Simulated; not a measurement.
# PdI2Hg2Br4, r2SCAN: a self-consistent calculation at fixed positions

Program: an electronic-structure code (development build), plane waves with its own PAW datasets. The cell is a known structure type with other elements put in, at an estimated volume. It was generated, and needn't be a real material.

## Input

Lengths are in Å, energies in eV and positions fractional. Keys for the starting density, mixing and convergence are left out.

```yaml
crystal:
  lattice:
    - [-4.050572, 4.050572, 4.334794]
    - [4.050572, -4.050572, 4.334794]
    - [4.050572, 4.050572, -4.334794]
  atoms:
    - { symbol: Pd, position: [0.0, 0.0, 0.0] }
    - { symbol: I, position: [0.34815, 0.34815, 0.0] }
    - { symbol: I, position: [0.65185, 0.65185, 0.0] }
    - { symbol: Hg, position: [0.75, 0.25, 0.5] }
    - { symbol: Hg, position: [0.25, 0.75, 0.5] }
    - { symbol: Br, position: [0.20356, 0.20356, 0.40712] }
    - { symbol: Br, position: [0.20356, 0.79644, 0.0] }
    - { symbol: Br, position: [0.79644, 0.79644, 0.59288] }
    - { symbol: Br, position: [0.79644, 0.20356, 0.0] }
kpoints:
  mp_grid: { grid: [3, 3, 3], shift: [0.5, 0.5, 0.5] }
magnetization:
  spin_polarized: false
scf:
  occupations: { method: fermi_dirac }
  lower_state_search: "off"
hamiltonian:
  pseudopotentials: { kind: paw }
  xc: r2scan
basis:
  ecutwfc: 500
```

## Result

- Free energy: -60869.3871 eV per cell, -6763.2652 eV per atom (its zero depends on the PAW datasets)
- Energy extrapolated to zero smearing: -60869.2563 eV per cell
- Valence electrons: 120
- k-points at the start of the run: 6
- Spin: not polarised

Electrons near each atom are the smooth valence density's integral over a sphere (radii in Å: Pd 1.40, I 1.40, Hg 1.40, Br 1.40). The spheres may overlap, only waves up to 11 Å⁻¹ are summed, and the values aren't ionic charges.

| Atom | Electrons |
|---|---|
| Pd 1 | 17.66 |
| I 2 | 15.05 |
| I 3 | 15.05 |
| Hg 4 | 18.36 |
| Hg 5 | 18.36 |
| Br 6 | 6.12 |
| Br 7 | 6.12 |
| Br 8 | 6.12 |
| Br 9 | 6.12 |

Long-wave Fourier components of the smooth valence density, as its integral over the cell times exp(-iG·r), in electrons:

| h k l | d, Å | Re | Im |
|---|---|---|---|
| 0 1 0 | 5.919 | 5.44 | 0.00 |
| 0 1 -1 | 5.919 | 5.44 | 0.00 |
| 1 0 0 | 5.919 | 5.44 | 0.00 |
| 1 0 -1 | 5.919 | 5.44 | 0.00 |
| 0 0 1 | 5.728 | 11.6 | 0.00 |
| 1 -1 0 | 5.728 | 11.6 | 0.00 |
| 1 1 -1 | 4.335 | -7.48 | 0.00 |
| 1 -1 1 | 4.051 | 54.6 | 0.00 |
| 1 -1 -1 | 4.051 | 54.6 | 0.00 |
| 0 2 -1 | 3.457 | 34.2 | 0.00 |
| 1 1 0 | 3.457 | 34.2 | 0.00 |
| 1 1 -2 | 3.457 | 34.2 | 0.00 |
| 2 0 -1 | 3.457 | 34.2 | 0.00 |
| 0 1 1 | 3.343 | -3.48 | 0.00 |

This state isn't known to be the ground state.
